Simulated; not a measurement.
# Os2Si2Gd, PBE: a self-consistent calculation at fixed positions

Program: an electronic-structure code (development build), plane waves with its own PAW datasets. The cell is a known structure type with other elements put in, then strained and with its atoms displaced. It was generated, and needn't be a real material.

## Input

Lengths are in Å, energies in eV and positions fractional. Keys for the starting density, mixing and convergence are left out.

```yaml
crystal:
  lattice:
    - [0.038151, 4.151932, 0.040146]
    - [4.127238, 0.038151, 0.037406]
    - [2.037886, 2.046952, -4.896632]
  atoms:
    - { symbol: Os, position: [0.781912, 0.323558, 0.470614] }
    - { symbol: Os, position: [0.294748, 0.780694, 0.498843] }
    - { symbol: Si, position: [0.364185, 0.403678, 0.220586] }
    - { symbol: Si, position: [0.618524, 0.68755, 0.732439] }
    - { symbol: Gd, position: [0.005055, 0.938601, 0.02098] }
kpoints:
  mp_grid: { grid: [5, 5, 4], shift: [0.0, 0.0, 0.5] }
magnetization:
  spin_polarized: false
scf:
  occupations: { method: fermi_dirac, width: 0.0135 }
  lower_state_search: "off"
hamiltonian:
  pseudopotentials: { kind: paw }
  xc: pbe
basis:
  ecutwfc: 420
```

## Result

- Free energy: -33367.5396 eV per cell, -6673.5079 eV per atom (its zero depends on the PAW datasets)
- Energy extrapolated to zero smearing: -33367.5351 eV per cell
- Valence electrons: 58
- k-points at the start of the run: 50
- Spin: not polarised

Electrons near each atom are the smooth valence density's integral over a sphere (radii in Å: Os 1.40, Si 1.40, Gd 1.40). The spheres may overlap, only waves up to 11 Å⁻¹ are summed, and the values aren't ionic charges.

| Atom | Electrons |
|---|---|
| Os 1 | 15.13 |
| Os 2 | 15.15 |
| Si 3 | 4.04 |
| Si 4 | 4.29 |
| Gd 5 | 15.98 |

Long-wave Fourier components of the smooth valence density, as its integral over the cell times exp(-iG·r), in electrons:

| h k l | d, Å | Re | Im |
|---|---|---|---|
| 0 0 1 | 4.934 | -11.1 | -4.32 |
| 1 0 0 | 3.853 | 9.17 | -0.35 |
| 0 1 0 | 3.831 | 6.56 | 6.45 |
| 1 0 1 | 3.800 | 12.6 | -3.03 |
| 0 1 1 | 3.783 | 10.2 | 3.35 |
| 1 1 1 | 2.953 | -3.72 | 10.4 |
| 1 -1 0 | 2.900 | -6.08 | -4.93 |
| 1 0 -1 | 2.602 | 9.36 | 1.11 |
| 0 1 -1 | 2.595 | 12.0 | 2.69 |
| 1 1 0 | 2.564 | 21.0 | -5.03 |
| 1 0 2 | 2.554 | 6.06 | -2.15 |
| 0 1 2 | 2.550 | 10.3 | 1.01 |
| 1 1 2 | 2.505 | 22.5 | -4.59 |
| 1 -1 -1 | 2.501 | 23.1 | -2.64 |

This state isn't known to be the ground state.
